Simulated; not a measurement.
# FeSi2S4, a composed functional: a self-consistent calculation at fixed positions

Program: an electronic-structure code (development build), plane waves with its own PAW datasets. The cell is a known structure type with other elements put in, at an estimated volume. It was generated, and needn't be a real material.

## Input

Lengths are in Å, energies in eV and positions fractional. Keys for the starting density, mixing and convergence are left out.

```yaml
crystal:
  lattice:
    - [3.580917, 0.0, 0.0]
    - [-1.790459, 3.101168, 0.0]
    - [0.0, 0.0, 11.814871]
  atoms:
    - { symbol: Fe, position: [0.0, 0.0, 0.5] }
    - { symbol: Si, position: [0.3333, 0.6667, 0.2092] }
    - { symbol: Si, position: [0.6667, 0.3333, 0.7908] }
    - { symbol: S, position: [0.3333, 0.6667, 0.8694] }
    - { symbol: S, position: [0.6667, 0.3333, 0.1306] }
    - { symbol: S, position: [0.3333, 0.6667, 0.3927] }
    - { symbol: S, position: [0.6667, 0.3333, 0.6073] }
kpoints:
  mp_grid: { grid: [6, 6, 2], shift: [0.0, 0.0, 0.5] }
magnetization:
  spin_polarized: false
scf:
  occupations: { method: gaussian, width: 0.0418 }
  lower_state_search: "off"
hamiltonian:
  pseudopotentials: { kind: paw }
  xc:
    exchange: { pbe: { weight: 1.0, kappa: 1.295, mu: 0.108 } }
    correlation: lda
basis:
  ecutwfc: 420
```

## Result

- Free energy: -9314.8745 eV per cell, -1330.6964 eV per atom (its zero depends on the PAW datasets)
- Energy extrapolated to zero smearing: -9314.8683 eV per cell
- Valence electrons: 48
- k-points at the start of the run: 21
- Spin: not polarised

Electrons near each atom are the smooth valence density's integral over a sphere (radii in Å: Fe 1.40, Si 1.40, S 1.32). The spheres may overlap, only waves up to 11 Å⁻¹ are summed, and the values aren't ionic charges.

| Atom | Electrons |
|---|---|
| Fe 1 | 15.69 |
| Si 2 | 3.67 |
| Si 3 | 3.67 |
| S 4 | 5.48 |
| S 5 | 5.48 |
| S 6 | 5.47 |
| S 7 | 5.47 |

Long-wave Fourier components of the smooth valence density, as its integral over the cell times exp(-iG·r), in electrons:

| h k l | d, Å | Re | Im |
|---|---|---|---|
| 0 0 1 | 11.815 | -14.9 | 0.00 |
| 0 0 2 | 5.907 | 11.2 | 0.00 |
| 0 0 3 | 3.938 | -17.9 | 0.00 |
| 0 1 0 | 3.101 | 5.03 | 0.00 |
| 1 0 0 | 3.101 | 5.03 | 0.00 |
| 1 -1 0 | 3.101 | 5.02 | 0.00 |
| 0 1 1 | 3.000 | -10.3 | 0.00 |
| 0 1 -1 | 3.000 | -12.7 | 0.00 |
| 1 0 1 | 3.000 | -12.7 | 0.00 |
| 1 0 -1 | 3.000 | -10.3 | 0.00 |
| 1 -1 1 | 3.000 | -10.3 | 0.00 |
| 1 -1 -1 | 3.000 | -12.7 | 0.00 |
| 0 0 4 | 2.954 | 2.57 | 0.00 |
| 0 1 2 | 2.746 | 4.36 | 0.00 |

This state isn't known to be the ground state.
